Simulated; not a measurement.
# BiCs2Cl6Na, PBE: a self-consistent calculation at fixed positions

Program: an electronic-structure code (development build), plane waves with its own PAW datasets. The cell is a known structure type with other elements put in, at an estimated volume. It was generated, and needn't be a real material.

## Input

Lengths are in Å, energies in eV and positions fractional. Keys for the starting density, mixing and convergence are left out.

```yaml
crystal:
  lattice:
    - [0.0, 5.259957, 5.259957]
    - [5.259957, 0.0, 5.259957]
    - [5.259957, 5.259957, 0.0]
  atoms:
    - { symbol: Bi, position: [0.5, 0.5, 0.5] }
    - { symbol: Cs, position: [0.25, 0.25, 0.25] }
    - { symbol: Cs, position: [0.75, 0.75, 0.75] }
    - { symbol: Cl, position: [0.73859, 0.26141, 0.26141] }
    - { symbol: Cl, position: [0.26141, 0.73859, 0.26141] }
    - { symbol: Cl, position: [0.26141, 0.73859, 0.73859] }
    - { symbol: Cl, position: [0.73859, 0.26141, 0.73859] }
    - { symbol: Cl, position: [0.26141, 0.26141, 0.73859] }
    - { symbol: Cl, position: [0.73859, 0.73859, 0.26141] }
    - { symbol: Na, position: [0.0, 0.0, 0.0] }
kpoints:
  mp_grid: { grid: [3, 3, 3], shift: [0.0, 0.0, 0.0] }
magnetization:
  spin_polarized: false
scf:
  occupations: { method: gaussian, width: 0.1197 }
  lower_state_search: "off"
hamiltonian:
  pseudopotentials: { kind: paw }
  xc: pbe
basis:
  ecutwfc: 420
```

## Result

- Free energy: -31716.3694 eV per cell, -3171.6369 eV per atom (its zero depends on the PAW datasets)
- Energy extrapolated to zero smearing: -31716.3694 eV per cell
- Valence electrons: 84
- k-points at the start of the run: 4
- Spin: not polarised

Electrons near each atom are the smooth valence density's integral over a sphere (radii in Å: Bi 1.40, Cs 1.40, Cl 1.28, Na 1.40). The spheres may overlap, only waves up to 11 Å⁻¹ are summed, and the values aren't ionic charges.

| Atom | Electrons |
|---|---|
| Bi 1 | 12.91 |
| Cs 2 | 6.68 |
| Cs 3 | 6.68 |
| Cl 4 | 6.29 |
| Cl 5 | 6.29 |
| Cl 6 | 6.29 |
| Cl 7 | 6.29 |
| Cl 8 | 6.29 |
| Cl 9 | 6.29 |
| Na 10 | 8.29 |

Long-wave Fourier components of the smooth valence density, as its integral over the cell times exp(-iG·r), in electrons:

| h k l | d, Å | Re | Im |
|---|---|---|---|
| 0 0 1 | 6.074 | -6.82 | 0.00 |
| 0 1 0 | 6.074 | -6.82 | 0.00 |
| 1 0 0 | 6.074 | -6.82 | 0.00 |
| 1 1 1 | 6.074 | -6.82 | 0.00 |
| 0 1 1 | 5.260 | 18.9 | 0.00 |
| 1 0 1 | 5.260 | 18.9 | 0.00 |
| 1 1 0 | 5.260 | 18.9 | 0.00 |
| 0 1 -1 | 3.719 | 16.2 | 0.00 |
| 1 0 -1 | 3.719 | 16.2 | 0.00 |
| 1 1 2 | 3.719 | 16.2 | 0.00 |
| 1 2 1 | 3.719 | 16.2 | 0.00 |
| 1 -1 0 | 3.719 | 16.2 | 0.00 |
| 2 1 1 | 3.719 | 16.2 | 0.00 |
| 0 1 2 | 3.172 | -0.96 | 0.00 |

This state isn't known to be the ground state.
